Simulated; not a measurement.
# AgLa, PBEsol: a self-consistent calculation at fixed positions

Program: an electronic-structure code (development build), plane waves with its own PAW datasets. The cell is a known structure type with other elements put in, at an estimated volume. It was generated, and needn't be a real material.

## Input

Lengths are in Å, energies in eV and positions fractional. Keys for the starting density, mixing and convergence are left out.

```yaml
crystal:
  lattice:
    - [3.752074, 0.0, 0.0]
    - [0.0, 3.752074, 0.0]
    - [0.0, 0.0, 3.752074]
  atoms:
    - { symbol: Ag, position: [0.0, 0.0, 0.0] }
    - { symbol: La, position: [0.5, 0.5, 0.5] }
kpoints:
  mp_grid: { grid: [5, 5, 5], shift: [0.0, 0.0, 0.0] }
magnetization:
  spin_polarized: false
scf:
  occupations: { method: gaussian, width: 0.0326 }
  lower_state_search: "off"
hamiltonian:
  pseudopotentials: { kind: paw }
  xc: pbesol
basis:
  ecutwfc: 420
```

## Result

- Free energy: -13683.9525 eV per cell, -6841.9763 eV per atom (its zero depends on the PAW datasets)
- Energy extrapolated to zero smearing: -13683.9518 eV per cell
- Valence electrons: 30
- k-points at the start of the run: 10
- Spin: not polarised

Electrons near each atom are the smooth valence density's integral over a sphere (radii in Å: Ag 1.40, La 1.40). The spheres may overlap, only waves up to 11 Å⁻¹ are summed, and the values aren't ionic charges.

| Atom | Electrons |
|---|---|
| Ag 1 | 18.11 |
| La 2 | 8.20 |

Long-wave Fourier components of the smooth valence density, as its integral over the cell times exp(-iG·r), in electrons:

| h k l | d, Å | Re | Im |
|---|---|---|---|
| 0 0 1 | 3.752 | 9.03 | 0.00 |
| 0 1 0 | 3.752 | 9.03 | 0.00 |
| 1 0 0 | 3.752 | 9.03 | 0.00 |
| 0 1 1 | 2.653 | 14.5 | 0.00 |
| 0 1 -1 | 2.653 | 14.5 | 0.00 |
| 1 0 1 | 2.653 | 14.5 | 0.00 |
| 1 0 -1 | 2.653 | 14.5 | 0.00 |
| 1 1 0 | 2.653 | 14.5 | 0.00 |
| 1 -1 0 | 2.653 | 14.5 | 0.00 |
| 1 1 1 | 2.166 | 7.17 | 0.00 |
| 1 1 -1 | 2.166 | 7.17 | 0.00 |
| 1 -1 1 | 2.166 | 7.17 | 0.00 |
| 1 -1 -1 | 2.166 | 7.17 | 0.00 |
| 0 0 2 | 1.876 | 8.60 | 0.00 |

This state isn't known to be the ground state.
